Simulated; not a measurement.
# Pd2Cu2Se9SRb2, PBEsol: a self-consistent calculation at fixed positions

Program: an electronic-structure code (development build), plane waves with its own PAW datasets. The cell is a crystal's, with a point defect. It was generated, and needn't be a real material.

## Input

Lengths are in Å, energies in eV and positions fractional. Keys for the starting density, mixing and convergence are left out.

```yaml
crystal:
  lattice:
    - [6.295175, -0.021402, 0.000119]
    - [-0.024872, 7.296035, -0.111134]
    - [-1.925454, -0.127837, 8.583358]
  atoms:
    - { symbol: Pd, position: [0.499106, 0.003103, 0.499771] }
    - { symbol: Pd, position: [0.499292, 0.499526, 0.504311] }
    - { symbol: Cu, position: [0.100632, 0.252382, 0.605187] }
    - { symbol: Cu, position: [0.883913, 0.753002, 0.385283] }
    - { symbol: Se, position: [0.721542, 0.252285, 0.635656] }
    - { symbol: Se, position: [0.275416, 0.743356, 0.361976] }
    - { symbol: Se, position: [0.706872, 0.245529, 0.890464] }
    - { symbol: Se, position: [0.298687, 0.752767, 0.106035] }
    - { symbol: Se, position: [0.036529, 0.751956, 0.661039] }
    - { symbol: Se, position: [0.953557, 0.24551, 0.337574] }
    - { symbol: S, position: [0.311021, 0.986719, 0.711901] }
    - { symbol: Se, position: [0.685447, 0.488766, 0.288322] }
    - { symbol: Se, position: [0.683306, 0.012465, 0.282662] }
    - { symbol: Se, position: [0.313104, 0.512047, 0.715861] }
    - { symbol: Rb, position: [0.259511, 0.254014, 0.04498] }
    - { symbol: Rb, position: [0.74941, 0.749832, 0.956236] }
kpoints:
  mp_grid: { grid: [3, 3, 2], shift: [0.5, 0.5, 0.0] }
magnetization:
  spin_polarized: false
scf:
  occupations: { method: fermi_dirac, width: 0.0522 }
  lower_state_search: "off"
hamiltonian:
  pseudopotentials: { kind: paw }
  xc: pbesol
total_charge: -1
basis:
  ecutwfc: 420
```

## Result

- Free energy: -83124.8924 eV per cell, -5195.3058 eV per atom (its zero depends on the PAW datasets)
- Energy extrapolated to zero smearing: -83124.8547 eV per cell
- Valence electrons: 243
- k-points at the start of the run: 10
- Spin: not polarised

Electrons near each atom are the smooth valence density's integral over a sphere (radii in Å: Pd 1.40, Cu 1.40, Se 1.40, S 1.32, Rb 1.40). The spheres may overlap, only waves up to 11 Å⁻¹ are summed, and the values aren't ionic charges.

| Atom | Electrons |
|---|---|
| Pd 1 | 17.44 |
| Pd 2 | 17.48 |
| Cu 3 | 18.69 |
| Cu 4 | 18.74 |
| Se 5 | 15.29 |
| Se 6 | 15.22 |
| Se 7 | 15.07 |
| Se 8 | 15.06 |
| Se 9 | 15.00 |
| Se 10 | 15.11 |
| S 11 | 5.26 |
| Se 12 | 15.12 |
| Se 13 | 15.14 |
| Se 14 | 15.10 |
| Rb 15 | 7.47 |
| Rb 16 | 7.47 |

Long-wave Fourier components of the smooth valence density, as its integral over the cell times exp(-iG·r), in electrons:

| h k l | d, Å | Re | Im |
|---|---|---|---|
| 0 0 1 | 8.580 | -70.0 | -9.85 |
| 0 1 0 | 7.293 | -9.28 | -1.02 |
| 1 0 0 | 6.142 | -9.48 | 10.7 |
| 0 1 -1 | 5.644 | -27.3 | 11.3 |
| 1 0 -1 | 5.610 | -23.8 | -6.85 |
| 0 1 1 | 5.474 | 32.9 | -8.37 |
| 1 -1 0 | 4.729 | -24.5 | 9.41 |
| 1 1 0 | 4.667 | 32.3 | 9.31 |
| 1 0 1 | 4.545 | 15.8 | 0.95 |
| 1 1 -1 | 4.464 | 21.4 | -4.90 |
| 1 -1 -1 | 4.430 | -8.58 | -5.26 |
| 0 0 2 | 4.290 | -3.43 | 3.50 |
| 1 0 -2 | 3.946 | 26.8 | -7.58 |
| 1 -1 1 | 3.904 | -1.90 | 1.31 |

This state isn't known to be the ground state.
